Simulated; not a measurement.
# Tl2K2O2, r2SCAN: a self-consistent calculation at fixed positions

Program: an electronic-structure code (development build), plane waves with its own PAW datasets. The cell matches entry 1528008 of the Crystallography Open Database, at 1.036 times its volume per atom.

## Input

Lengths are in Å, energies in eV and positions fractional. Keys for the starting density, mixing and convergence are left out.

```yaml
crystal:
  lattice:
    - [0.0, 3.664004, 0.0]
    - [6.511424, -1.832002, 0.0]
    - [1.806523, 0.0, -6.09872]
  atoms:
    - { symbol: Tl, position: [0.362, 0.724, 0.851] }
    - { symbol: Tl, position: [0.638, 0.276, 0.149] }
    - { symbol: K, position: [0.128, 0.256, 0.654] }
    - { symbol: K, position: [0.872, 0.744, 0.346] }
    - { symbol: O, position: [0.748, 0.496, 0.76] }
    - { symbol: O, position: [0.252, 0.504, 0.24] }
kpoints:
  mp_grid: { grid: [5, 3, 3], shift: [0.5, 0.0, 0.5] }
magnetization:
  spin_polarized: false
scf:
  occupations: { method: gaussian, width: 0.0151 }
  lower_state_search: "off"
hamiltonian:
  pseudopotentials: { kind: paw }
  xc: r2scan
basis:
  ecutwfc: 500
```

## Result

- Free energy: -27140.5077 eV per cell, -4523.4180 eV per atom (its zero depends on the PAW datasets)
- Energy extrapolated to zero smearing: -27140.5077 eV per cell
- Valence electrons: 56
- k-points at the start of the run: 23
- Spin: not polarised

Electrons near each atom are the smooth valence density's integral over a sphere (radii in Å: Tl 1.40, K 1.40, O 0.95). The spheres may overlap, only waves up to 11 Å⁻¹ are summed, and the values aren't ionic charges.

| Atom | Electrons |
|---|---|
| Tl 1 | 11.22 |
| Tl 2 | 11.22 |
| K 3 | 7.88 |
| K 4 | 7.88 |
| O 5 | 5.55 |
| O 6 | 5.55 |

Long-wave Fourier components of the smooth valence density, as its integral over the cell times exp(-iG·r), in electrons:

| h k l | d, Å | Re | Im |
|---|---|---|---|
| 0 1 0 | 6.243 | -15.7 | 0.00 |
| 0 0 1 | 6.099 | 5.08 | 0.00 |
| 0 1 1 | 5.156 | -6.60 | 0.00 |
| 0 1 -1 | 3.850 | 1.63 | 0.00 |
| 1 0 0 | 3.516 | -2.73 | 0.00 |
| 1 -1 0 | 3.516 | -2.73 | 0.00 |
| 0 2 1 | 3.167 | 0.65 | 0.00 |
| 1 0 1 | 3.157 | -4.04 | 0.00 |
| 1 -1 -1 | 3.157 | -4.04 | 0.00 |
| 0 2 0 | 3.122 | -14.8 | 0.00 |
| 0 1 2 | 3.110 | -13.3 | 0.00 |
| 0 0 2 | 3.049 | -17.3 | 0.00 |
| 1 0 -1 | 2.946 | -14.4 | 0.00 |
| 1 -1 1 | 2.946 | -14.4 | 0.00 |

This state isn't known to be the ground state.
